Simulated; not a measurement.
# Lu2Ho2Cu2S6, PBE: a self-consistent calculation at fixed positions

Program: an electronic-structure code (development build), plane waves with its own PAW datasets. The cell is a known structure type with other elements put in, then strained and with its atoms displaced. It was generated, and needn't be a real material.

## Input

Lengths are in Å, energies in eV and positions fractional. Keys for the starting density, mixing and convergence are left out.

```yaml
crystal:
  lattice:
    - [3.919691, 0.001794, 0.048569]
    - [1.956876, -6.417254, 0.007792]
    - [-0.124441, -0.025522, -9.998253]
  atoms:
    - { symbol: Lu, position: [0.962893, 0.014345, 0.988924] }
    - { symbol: Lu, position: [0.029016, 0.035892, 0.482516] }
    - { symbol: Ho, position: [0.646619, 0.506454, 0.745078] }
    - { symbol: Ho, position: [0.312011, 0.402798, 0.281289] }
    - { symbol: Cu, position: [0.471629, 0.094306, 0.75532] }
    - { symbol: Cu, position: [0.549661, 0.90768, 0.249948] }
    - { symbol: S, position: [0.446469, 0.252781, 0.94185] }
    - { symbol: S, position: [0.659509, 0.703497, 0.437055] }
    - { symbol: S, position: [0.597159, 0.738389, 0.063872] }
    - { symbol: S, position: [0.402087, 0.27809, 0.555451] }
    - { symbol: S, position: [0.121456, 0.828897, 0.742064] }
    - { symbol: S, position: [0.87474, 0.178487, 0.265981] }
kpoints:
  mp_grid: { grid: [5, 3, 2], shift: [0.0, 0.5, 0.0] }
magnetization:
  spin_polarized: false
scf:
  occupations: { method: fermi_dirac }
  lower_state_search: "off"
hamiltonian:
  pseudopotentials: { kind: paw }
  xc: pbe
basis:
  ecutwfc: 420
```

## Result

- Free energy: -70777.1401 eV per cell, -5898.0950 eV per atom (its zero depends on the PAW datasets)
- Energy extrapolated to zero smearing: -70776.4362 eV per cell
- Valence electrons: 166
- k-points at the start of the run: 16
- Spin: not polarised

Electrons near each atom are the smooth valence density's integral over a sphere (radii in Å: Lu 1.40, Ho 1.40, Cu 1.40, S 1.32). The spheres may overlap, only waves up to 11 Å⁻¹ are summed, and the values aren't ionic charges.

| Atom | Electrons |
|---|---|
| Lu 1 | 23.07 |
| Lu 2 | 23.02 |
| Ho 3 | 18.99 |
| Ho 4 | 19.16 |
| Cu 5 | 18.76 |
| Cu 6 | 18.75 |
| S 7 | 5.70 |
| S 8 | 5.32 |
| S 9 | 5.41 |
| S 10 | 5.52 |
| S 11 | 5.43 |
| S 12 | 5.78 |

Long-wave Fourier components of the smooth valence density, as its integral over the cell times exp(-iG·r), in electrons:

| h k l | d, Å | Re | Im |
|---|---|---|---|
| 0 0 1 | 9.996 | -4.68 | -1.05 |
| 0 1 0 | 6.418 | 41.9 | -17.3 |
| 0 1 1 | 5.413 | 12.3 | 1.06 |
| 0 1 -1 | 5.388 | -0.70 | 8.74 |
| 0 0 2 | 4.998 | -21.4 | 14.9 |
| 0 1 2 | 3.953 | 40.9 | 5.27 |
| 0 1 -2 | 3.934 | 27.3 | -2.21 |
| 1 0 0 | 3.749 | -14.7 | 3.00 |
| 1 1 0 | 3.747 | 12.3 | 0.53 |
| 1 0 -1 | 3.540 | 10.1 | 14.8 |
| 1 1 -1 | 3.535 | -7.14 | -5.11 |
| 1 1 1 | 3.483 | 10.3 | 20.3 |
| 1 0 1 | 3.481 | -11.9 | 4.77 |
| 0 0 3 | 3.332 | 9.88 | -4.84 |

This state isn't known to be the ground state.
